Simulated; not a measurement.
# LaB6Sc4Rh4, r2SCAN: a self-consistent calculation at fixed positions

Program: an electronic-structure code (development build), plane waves with its own PAW datasets. The cell is a stack of two films. It was generated, and needn't be a real material.

## Input

Lengths are in Å, energies in eV and positions fractional. Keys for the starting density, mixing and convergence are left out.

```yaml
crystal:
  lattice:
    - [3.523564, 0.022131, -0.055753]
    - [0.026121, 4.293361, 0.049229]
    - [-0.20691, 0.154792, 13.933239]
  atoms:
    - { symbol: La, position: [0.595284, 0.305844, 0.212949] }
    - { symbol: B, position: [0.100072, 0.806388, 0.275396] }
    - { symbol: B, position: [0.098396, 0.803943, 0.145672] }
    - { symbol: B, position: [0.801836, 0.803166, 0.049562] }
    - { symbol: B, position: [0.394817, 0.800418, 0.04981] }
    - { symbol: B, position: [0.085387, 0.503705, 0.047402] }
    - { symbol: B, position: [0.101216, 0.097809, 0.048717] }
    - { symbol: Sc, position: [0.894172, 0.651439, 0.440651] }
    - { symbol: Sc, position: [0.907214, 0.148226, 0.593275] }
    - { symbol: Sc, position: [0.894621, 0.661152, 0.74257] }
    - { symbol: Sc, position: [0.894455, 0.158791, 0.893797] }
    - { symbol: Rh, position: [0.397197, 0.156395, 0.438089] }
    - { symbol: Rh, position: [0.407473, 0.658059, 0.592218] }
    - { symbol: Rh, position: [0.402737, 0.161247, 0.738725] }
    - { symbol: Rh, position: [0.407026, 0.641827, 0.893329] }
kpoints:
  mp_grid: { grid: [5, 4, 2], shift: [0.5, 0.5, 0.5] }
magnetization:
  spin_polarized: false
scf:
  occupations: { method: gaussian, width: 0.1347 }
  lower_state_search: "off"
hamiltonian:
  pseudopotentials: { kind: paw }
  xc: r2scan
basis:
  ecutwfc: 500
```

## Result

- Free energy: -41431.9938 eV per cell, -2762.1329 eV per atom (its zero depends on the PAW datasets)
- Energy extrapolated to zero smearing: -41431.9598 eV per cell
- Valence electrons: 141
- k-points at the start of the run: 20
- Spin: not polarised

Electrons near each atom are the smooth valence density's integral over a sphere (radii in Å: La 1.40, B 1.15, Sc 1.40, Rh 1.40). The spheres may overlap, only waves up to 11 Å⁻¹ are summed, and the values aren't ionic charges.

| Atom | Electrons |
|---|---|
| La 1 | 8.23 |
| B 2 | 2.59 |
| B 3 | 3.41 |
| B 4 | 3.97 |
| B 5 | 3.92 |
| B 6 | 3.40 |
| B 7 | 3.55 |
| Sc 8 | 9.64 |
| Sc 9 | 9.82 |
| Sc 10 | 9.82 |
| Sc 11 | 9.75 |
| Rh 12 | 16.26 |
| Rh 13 | 16.44 |
| Rh 14 | 16.44 |
| Rh 15 | 16.39 |

Long-wave Fourier components of the smooth valence density, as its integral over the cell times exp(-iG·r), in electrons:

| h k l | d, Å | Re | Im |
|---|---|---|---|
| 0 0 1 | 13.925 | -13.6 | 30.1 |
| 0 0 2 | 6.963 | 6.41 | 4.04 |
| 0 0 3 | 4.642 | -10.7 | -0.80 |
| 0 1 0 | 4.292 | -0.78 | -0.02 |
| 0 1 1 | 4.128 | -6.71 | 3.96 |
| 0 1 -1 | 4.076 | 0.35 | 7.29 |
| 0 1 2 | 3.692 | 2.17 | 7.93 |
| 0 1 -2 | 3.617 | -4.31 | 8.39 |
| 1 0 0 | 3.522 | -16.2 | -10.9 |
| 0 0 4 | 3.481 | -5.67 | 15.4 |
| 1 0 -1 | 3.440 | 0.93 | 9.09 |
| 1 0 1 | 3.390 | 10.4 | -4.29 |
| 0 1 3 | 3.188 | -8.01 | -9.00 |
| 1 0 -2 | 3.183 | 0.90 | -0.45 |

This state isn't known to be the ground state.
